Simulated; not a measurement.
# YbIn3, PBE with spin-orbit coupling: a self-consistent calculation at fixed positions

Program: an electronic-structure code (development build), plane waves with its own PAW datasets. The cell matches entry 2310955 of the Crystallography Open Database, at 1.023 times its volume per atom.

## Input

Lengths are in Å, energies in eV and positions fractional. Keys for the starting density, mixing and convergence are left out.

```yaml
crystal:
  lattice:
    - [4.65190494, 0.0, 0.0]
    - [0.0, 4.65190494, 0.0]
    - [0.0, 0.0, 4.65190494]
  atoms:
    - { symbol: Yb, position: [0.0, 0.0, 0.0], spin: 1, spin_axis: [-0.11734, 0.26874, -0.95604] }
    - { symbol: In, position: [0.0, 0.5, 0.5] }
    - { symbol: In, position: [0.5, 0.0, 0.5] }
    - { symbol: In, position: [0.5, 0.5, 0.0] }
kpoints:
  mp_grid: { grid: [4, 4, 4], shift: [0.5, 0.5, 0.5] }
magnetization:
  noncollinear: true
  spin_orbit: true
scf:
  occupations: { method: methfessel_paxton, width: 0.0305 }
hamiltonian:
  pseudopotentials: { kind: paw_fr }
  xc: pbe
basis:
  ecutwfc: 420
```

## Result

- Free energy: -30611.6560 eV per cell, -7652.9140 eV per atom (its zero depends on the PAW datasets)
- Energy extrapolated to zero smearing: -30611.6560 eV per cell
- Valence electrons: 63
- k-points at the start of the run: 32
- Spin: spinor wavefunctions, with every site's spin moment under 0.01 μB

Electrons near each atom are the smooth valence density's integral over a sphere (radii in Å: Yb 1.40, In 1.40). The spheres may overlap, only waves up to 11 Å⁻¹ are summed, and the values aren't ionic charges.

| Atom | Electrons |
|---|---|
| Yb 1 | 22.04 |
| In 2 | 11.45 |
| In 3 | 11.45 |
| In 4 | 11.45 |

Long-wave Fourier components of the smooth valence density, as its integral over the cell times exp(-iG·r), in electrons:

| h k l | d, Å | Re | Im |
|---|---|---|---|
| 0 0 1 | 4.652 | 9.92 | 0.00 |
| 0 1 0 | 4.652 | 9.92 | 0.00 |
| 1 0 0 | 4.652 | 9.92 | 0.00 |
| 0 1 1 | 3.289 | 9.04 | 0.00 |
| 0 1 -1 | 3.289 | 9.04 | 0.00 |
| 1 0 1 | 3.289 | 9.04 | 0.00 |
| 1 0 -1 | 3.289 | 9.04 | 0.00 |
| 1 1 0 | 3.289 | 9.04 | 0.00 |
| 1 -1 0 | 3.289 | 9.04 | 0.00 |
| 1 1 1 | 2.686 | 35.6 | 0.00 |
| 1 1 -1 | 2.686 | 35.6 | 0.00 |
| 1 -1 1 | 2.686 | 35.6 | 0.00 |
| 1 -1 -1 | 2.686 | 35.6 | 0.00 |
| 0 0 2 | 2.326 | 31.0 | 0.00 |

This state isn't known to be the ground state.
